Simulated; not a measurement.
# PbVO3, a composed functional: a self-consistent calculation at fixed positions

Program: an electronic-structure code (development build), plane waves with its own PAW datasets. The cell is strained, with displaced atoms. It was generated, and needn't be a real material.

## Input

Lengths are in Å, energies in eV and positions fractional. Keys for the starting density, mixing and convergence are left out.

```yaml
crystal:
  lattice:
    - [3.844947, -0.000399, 0.00307]
    - [-0.000399, 3.84621, 0.003202]
    - [0.003775, 0.003937, 4.717694]
  atoms:
    - { symbol: Pb, position: [0.965693, 0.994363, 0.999006] }
    - { symbol: V, position: [0.520583, 0.532351, 0.537999] }
    - { symbol: O, position: [0.465874, 0.485685, 0.193958] }
    - { symbol: O, position: [0.494798, 0.991746, 0.697958] }
    - { symbol: O, position: [0.014198, 0.499792, 0.672323] }
kpoints:
  mp_grid: { grid: [3, 3, 2], shift: [0, 0, 0] }
magnetization:
  spin_polarized: false
scf:
  occupations: { method: fermi_dirac }
hamiltonian:
  pseudopotentials: { kind: paw }
  xc: { exchange: pbe, correlation: pbe, exx: { coeff: 0.419 } }
basis:
  ecutwfc: 420
```

## Result

The hybrid ran on the mesh above. Its free energy and density were then corrected to a 5×5×4 mesh, by adding the change that a PBE run showed between the two meshes.

- Free energy: -16520.4286 eV per cell, -3304.0857 eV per atom (its zero depends on the PAW datasets)
- Valence electrons: 45
- k-points at the start of the run: 10
- Spin: not polarised

Electrons near each atom are the smooth valence density's integral over a sphere (radii in Å: Pb 1.40, V 1.40, O 0.95). The spheres may overlap, only waves up to 11 Å⁻¹ are summed, and the values aren't ionic charges.

| Atom | Electrons |
|---|---|
| Pb 1 | 11.83 |
| V 2 | 13.22 |
| O 3 | 5.77 |
| O 4 | 5.74 |
| O 5 | 5.71 |

Long-wave Fourier components of the smooth valence density, as the integral over the cell of the density times exp(-iG·r), in electrons:

| h k l | d, Å | Re | Im |
|---|---|---|---|
| 0 0 1 | 4.718 | -2.15 | 7.34 |
| 0 1 0 | 3.846 | -5.03 | 2.04 |
| 1 0 0 | 3.845 | -5.29 | 1.44 |
| 0 1 1 | 2.983 | 13.3 | 1.14 |
| 1 0 1 | 2.983 | 12.2 | 2.41 |
| 0 1 -1 | 2.979 | 15.3 | -4.18 |
| 1 0 -1 | 2.978 | 13.5 | -1.46 |
| 1 -1 0 | 2.720 | 9.84 | 2.76 |
| 1 1 0 | 2.719 | 9.18 | 0.48 |
| 0 0 2 | 2.359 | 3.74 | -10.9 |
| 1 1 1 | 2.358 | 5.02 | -4.86 |
| 1 -1 -1 | 2.356 | 3.30 | 9.25 |
| 1 -1 1 | 2.356 | 3.14 | -8.24 |
| 1 1 -1 | 2.353 | 1.86 | 12.5 |

This state isn't known to be the ground state.
